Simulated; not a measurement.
# Se6P2Sb2, PBE: a self-consistent calculation at fixed positions

Program: an electronic-structure code (development build), plane waves with its own PAW datasets. The cell is a known structure type with other elements put in, at an estimated volume. It was generated, and needn't be a real material.

## Input

Lengths are in Å, energies in eV and positions fractional. Keys for the starting density, mixing and convergence are left out.

```yaml
crystal:
  lattice:
    - [6.586661, 0.0, 0.0]
    - [-3.213483, 5.761642, 0.0]
    - [-2.030255, -2.062219, 6.927267]
  atoms:
    - { symbol: Se, position: [0.0761, 0.3345, 0.1901] }
    - { symbol: Se, position: [0.9239, 0.6655, 0.8099] }
    - { symbol: Se, position: [0.2883, 0.2543, 0.7368] }
    - { symbol: Se, position: [0.7117, 0.7457, 0.2632] }
    - { symbol: Se, position: [0.5024, 0.1401, 0.2804] }
    - { symbol: Se, position: [0.4976, 0.8599, 0.7196] }
    - { symbol: P, position: [0.4546, 0.4375, 0.3312] }
    - { symbol: P, position: [0.5454, 0.5625, 0.6688] }
    - { symbol: Sb, position: [0.8822, 0.2511, 0.661] }
    - { symbol: Sb, position: [0.1178, 0.7489, 0.339] }
kpoints:
  mp_grid: { grid: [4, 3, 3], shift: [0.0, 0.0, 0.5] }
magnetization:
  spin_polarized: false
scf:
  occupations: { method: cold, width: 0.2079 }
  lower_state_search: "off"
hamiltonian:
  pseudopotentials: { kind: paw }
  xc: pbe
basis:
  ecutwfc: 420
```

## Result

- Free energy: -47292.9748 eV per cell, -4729.2975 eV per atom (its zero depends on the PAW datasets)
- Energy extrapolated to zero smearing: -47292.9747 eV per cell
- Valence electrons: 136
- k-points at the start of the run: 19
- Spin: not polarised

Electrons near each atom are the smooth valence density's integral over a sphere (radii in Å: Se 1.40, P 1.39, Sb 1.40). The spheres may overlap, only waves up to 11 Å⁻¹ are summed, and the values aren't ionic charges.

| Atom | Electrons |
|---|---|
| Se 1 | 15.12 |
| Se 2 | 15.12 |
| Se 3 | 15.16 |
| Se 4 | 15.16 |
| Se 5 | 15.12 |
| Se 6 | 15.12 |
| P 7 | 5.23 |
| P 8 | 5.23 |
| Sb 9 | 13.00 |
| Sb 10 | 13.00 |

Long-wave Fourier components of the smooth valence density, as its integral over the cell times exp(-iG·r), in electrons:

| h k l | d, Å | Re | Im |
|---|---|---|---|
| 0 0 1 | 6.927 | -15.2 | 0.00 |
| 1 -1 0 | 5.654 | -1.89 | 0.00 |
| 0 1 0 | 5.522 | -3.92 | 0.00 |
| 1 0 0 | 5.339 | 1.65 | 0.00 |
| 1 0 -1 | 5.286 | 8.77 | 0.00 |
| 0 1 -1 | 5.082 | -7.89 | 0.00 |
| 1 -1 -1 | 4.617 | 10.4 | 0.00 |
| 1 -1 1 | 4.177 | 1.76 | 0.00 |
| 0 1 1 | 3.819 | -3.19 | 0.00 |
| 1 0 1 | 3.626 | 7.79 | 0.00 |
| 1 0 -2 | 3.576 | 6.57 | 0.00 |
| 0 0 2 | 3.464 | -73.0 | 0.00 |
| 0 1 -2 | 3.404 | 24.4 | 0.00 |
| 1 1 -1 | 3.328 | -25.4 | 0.00 |

This state isn't known to be the ground state.
